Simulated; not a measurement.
# YTe4Au2Cs2, a composed functional: a self-consistent calculation at fixed positions

Program: an electronic-structure code (development build), plane waves with its own PAW datasets. The cell is a known structure type with other elements put in, at an estimated volume. It was generated, and needn't be a real material.

## Input

Lengths are in Å, energies in eV and positions fractional. Keys for the starting density, mixing and convergence are left out.

```yaml
crystal:
  lattice:
    - [6.475588, 0.0, 0.0]
    - [3.237794, -7.544239, 0.0]
    - [0.0, 0.0, -6.485538]
  atoms:
    - { symbol: "Y", position: [0.0, 0.0, 0.0] }
    - { symbol: Te, position: [0.13618, 0.21242, 0.24098] }
    - { symbol: Te, position: [0.86382, 0.78758, 0.24098] }
    - { symbol: Te, position: [0.3486, 0.78758, 0.75902] }
    - { symbol: Te, position: [0.6514, 0.21242, 0.75902] }
    - { symbol: Au, position: [0.0, 0.0, 0.5] }
    - { symbol: Au, position: [0.5, 0.0, 0.0] }
    - { symbol: Cs, position: [0.5, 0.5, 0.2603] }
    - { symbol: Cs, position: [0.0, 0.5, 0.7397] }
kpoints:
  mp_grid: { grid: [3, 3, 3], shift: [0.0, 0.0, 0.5] }
magnetization:
  spin_polarized: false
scf:
  occupations: { method: fermi_dirac }
  lower_state_search: "off"
hamiltonian:
  pseudopotentials: { kind: paw }
  xc: { exchange: { rpw86: 0.61, pbe: 0.39 }, correlation: pbe }
basis:
  ecutwfc: 420
```

## Result

- Free energy: -69728.4918 eV per cell, -7747.6102 eV per atom (its zero depends on the PAW datasets)
- Energy extrapolated to zero smearing: -69728.3971 eV per cell
- Valence electrons: 131
- k-points at the start of the run: 8
- Spin: not polarised

Electrons near each atom are the smooth valence density's integral over a sphere (radii in Å: Y 1.40, Te 1.40, Au 1.40, Cs 1.40). The spheres may overlap, only waves up to 11 Å⁻¹ are summed, and the values aren't ionic charges.

| Atom | Electrons |
|---|---|
| Y 1 | 9.20 |
| Te 2 | 14.21 |
| Te 3 | 14.21 |
| Te 4 | 14.21 |
| Te 5 | 14.21 |
| Au 6 | 17.82 |
| Au 7 | 17.83 |
| Cs 8 | 6.68 |
| Cs 9 | 6.68 |

Long-wave Fourier components of the smooth valence density, as its integral over the cell times exp(-iG·r), in electrons:

| h k l | d, Å | Re | Im |
|---|---|---|---|
| 0 1 0 | 7.544 | 43.5 | 0.00 |
| 0 0 1 | 6.486 | 11.3 | 0.00 |
| 1 0 0 | 5.951 | 10.8 | 0.00 |
| 1 1 0 | 5.951 | 10.8 | 0.00 |
| 0 1 1 | 4.918 | 9.34 | 0.00 |
| 0 1 -1 | 4.918 | 9.34 | 0.00 |
| 1 0 1 | 4.385 | -22.3 | -19.9 |
| 1 0 -1 | 4.385 | -22.3 | 19.9 |
| 1 1 1 | 4.385 | -22.3 | 19.9 |
| 1 1 -1 | 4.385 | -22.3 | -19.9 |
| 1 2 0 | 3.972 | 5.93 | 0.00 |
| 1 -1 0 | 3.972 | 5.93 | 0.00 |
| 0 2 0 | 3.772 | 2.95 | 0.00 |
| 1 2 1 | 3.387 | -19.9 | 45.0 |

This state isn't known to be the ground state.
